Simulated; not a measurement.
# Ag2F8Au2, a composed functional: a self-consistent calculation at fixed positions

Program: an electronic-structure code (development build), plane waves with its own PAW datasets. The cell is strained, with displaced atoms. It was generated, and needn't be a real material.

## Input

Lengths are in Å, energies in eV and positions fractional. Keys for the starting density, mixing and convergence are left out.

```yaml
crystal:
  lattice:
    - [0.111038, 5.881535, -0.011725]
    - [5.785533, 0.111038, -0.013792]
    - [2.961166, 3.007237, -5.373433]
  atoms:
    - { symbol: Ag, position: [0.252724, 0.249233, 0.497962] }
    - { symbol: Ag, position: [0.751587, 0.752546, 0.500166] }
    - { symbol: F, position: [0.549251, 0.03696, 0.240711] }
    - { symbol: F, position: [0.046339, 0.210555, 0.238268] }
    - { symbol: F, position: [0.211116, 0.703749, 0.243975] }
    - { symbol: F, position: [0.718063, 0.548639, 0.234398] }
    - { symbol: F, position: [0.9474, 0.783339, 0.76908] }
    - { symbol: F, position: [0.446803, 0.945745, 0.759692] }
    - { symbol: F, position: [0.298033, 0.455976, 0.757278] }
    - { symbol: F, position: [0.793887, 0.28707, 0.760876] }
    - { symbol: Au, position: [0.511436, 0.000446, 0.003114] }
    - { symbol: Au, position: [0.992952, 0.489365, 0.008943] }
kpoints:
  mp_grid: { grid: [4, 4, 4], shift: [0.0, 0.0, 0.0] }
magnetization:
  spin_polarized: false
scf:
  occupations: { method: fermi_dirac }
  lower_state_search: "off"
hamiltonian:
  pseudopotentials: { kind: paw }
  xc: { exchange: r2scan, correlation: pbe }
basis:
  ecutwfc: 500
```

## Result

- Free energy: -48000.2585 eV per cell, -4000.0215 eV per atom (its zero depends on the PAW datasets)
- Energy extrapolated to zero smearing: -48000.2584 eV per cell
- Valence electrons: 132
- k-points at the start of the run: 36
- Spin: not polarised

Electrons near each atom are the smooth valence density's integral over a sphere (radii in Å: Ag 1.40, F 0.96, Au 1.40). The spheres may overlap, only waves up to 11 Å⁻¹ are summed, and the values aren't ionic charges.

| Atom | Electrons |
|---|---|
| Ag 1 | 17.71 |
| Ag 2 | 17.72 |
| F 3 | 6.79 |
| F 4 | 6.81 |
| F 5 | 6.72 |
| F 6 | 6.81 |
| F 7 | 6.77 |
| F 8 | 6.70 |
| F 9 | 6.74 |
| F 10 | 6.76 |
| Au 11 | 18.32 |
| Au 12 | 18.76 |

Long-wave Fourier components of the smooth valence density, as the integral over the cell of the density times exp(-iG·r), in electrons:

| h k l | d, Å | Re | Im |
|---|---|---|---|
| 0 0 1 | 5.361 | 2.45 | -1.34 |
| 1 0 1 | 5.163 | 0.54 | 1.33 |
| 1 0 0 | 5.146 | 0.07 | 1.96 |
| 0 1 1 | 5.099 | -0.62 | -0.40 |
| 0 1 0 | 5.079 | -0.05 | -0.23 |
| 1 1 1 | 4.203 | -9.87 | 0.81 |
| 1 -1 0 | 4.046 | -10.1 | 1.89 |
| 1 1 2 | 3.317 | -53.5 | 2.45 |
| 1 1 0 | 3.298 | -52.5 | -0.40 |
| 1 -1 -1 | 3.230 | -51.8 | -0.22 |
| 1 -1 1 | 3.228 | -50.9 | 2.00 |
| 1 0 2 | 3.059 | 0.46 | 1.11 |
| 1 0 -1 | 3.048 | 0.46 | 2.76 |
| 0 1 2 | 3.046 | 0.12 | 0.00 |

This state isn't known to be the ground state.
